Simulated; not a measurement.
# H10Mo2, PBE with spin-orbit coupling: a self-consistent calculation at fixed positions

Program: an electronic-structure code (development build), plane waves with its own PAW datasets. The cell is a known structure type with other elements put in, at an estimated volume. It was generated, and needn't be a real material.

## Input

Lengths are in Å, energies in eV and positions fractional. Keys for the starting density, mixing and convergence are left out.

```yaml
crystal:
  lattice:
    - [3.91895, 0.0, 0.0]
    - [-1.959475, 3.393913, 0.0]
    - [0.0, 0.0, 7.06879]
  atoms:
    - { symbol: H, position: [0.333, 0.333, 0.25] }
    - { symbol: H, position: [0.0, 0.333, 0.75] }
    - { symbol: H, position: [0.667, 0.0, 0.25] }
    - { symbol: H, position: [0.667, 0.667, 0.75] }
    - { symbol: H, position: [0.0, 0.667, 0.25] }
    - { symbol: H, position: [0.333, 0.0, 0.75] }
    - { symbol: H, position: [0.0, 0.0, 0.0] }
    - { symbol: H, position: [0.0, 0.0, 0.5] }
    - { symbol: Mo, position: [0.3333, 0.6667, 0.5] }
    - { symbol: Mo, position: [0.6666, 0.3333, 0.0] }
    - { symbol: H, position: [0.3333, 0.6667, 0.0] }
    - { symbol: H, position: [0.6666, 0.3333, 0.5] }
kpoints:
  mp_grid: { grid: [5, 5, 3], shift: [0.0, 0.0, 0.0] }
magnetization:
  noncollinear: true
  spin_orbit: true
scf:
  occupations: { method: methfessel_paxton, width: 0.0235 }
hamiltonian:
  pseudopotentials: { kind: paw_fr }
  xc: pbe
basis:
  ecutwfc: 420
```

## Result

- Free energy: -10062.4671 eV per cell, -838.5389 eV per atom (its zero depends on the PAW datasets)
- Energy extrapolated to zero smearing: -10062.4669 eV per cell
- Valence electrons: 38
- k-points at the start of the run: 24
- Spin: spinor wavefunctions, with every site's spin moment under 0.01 μB

Electrons near each atom are the smooth valence density's integral over a sphere (radii in Å: H 0.66, Mo 1.40). The spheres may overlap, only waves up to 11 Å⁻¹ are summed, and the values aren't ionic charges.

| Atom | Electrons |
|---|---|
| H 1 | 0.54 |
| H 2 | 0.54 |
| H 3 | 0.54 |
| H 4 | 0.54 |
| H 5 | 0.54 |
| H 6 | 0.54 |
| H 7 | 0.54 |
| H 8 | 0.54 |
| Mo 9 | 12.12 |
| Mo 10 | 12.12 |
| H 11 | 0.54 |
| H 12 | 0.54 |

Long-wave Fourier components of the smooth valence density, as its integral over the cell times exp(-iG·r), in electrons:

| h k l | d, Å | Re | Im |
|---|---|---|---|
| 0 0 2 | 3.534 | 15.9 | 0.00 |
| 0 1 0 | 3.394 | -7.86 | 0.00 |
| 1 0 0 | 3.394 | -7.86 | 0.00 |
| 1 -1 0 | 3.394 | -7.86 | 0.00 |
| 0 1 1 | 3.059 | 0.00 | -12.3 |
| 0 1 -1 | 3.059 | 0.00 | -12.3 |
| 1 0 1 | 3.059 | 0.00 | 12.3 |
| 1 0 -1 | 3.059 | 0.00 | 12.3 |
| 1 -1 1 | 3.059 | 0.00 | -12.3 |
| 1 -1 -1 | 3.059 | 0.00 | -12.3 |
| 0 1 2 | 2.448 | -5.41 | 0.00 |
| 0 1 -2 | 2.448 | -5.41 | 0.00 |
| 1 0 2 | 2.448 | -5.41 | 0.00 |
| 1 0 -2 | 2.448 | -5.41 | 0.00 |

A later search on this cell and these settings reached a state 14 meV per atom lower, so the state above isn't the ground state.
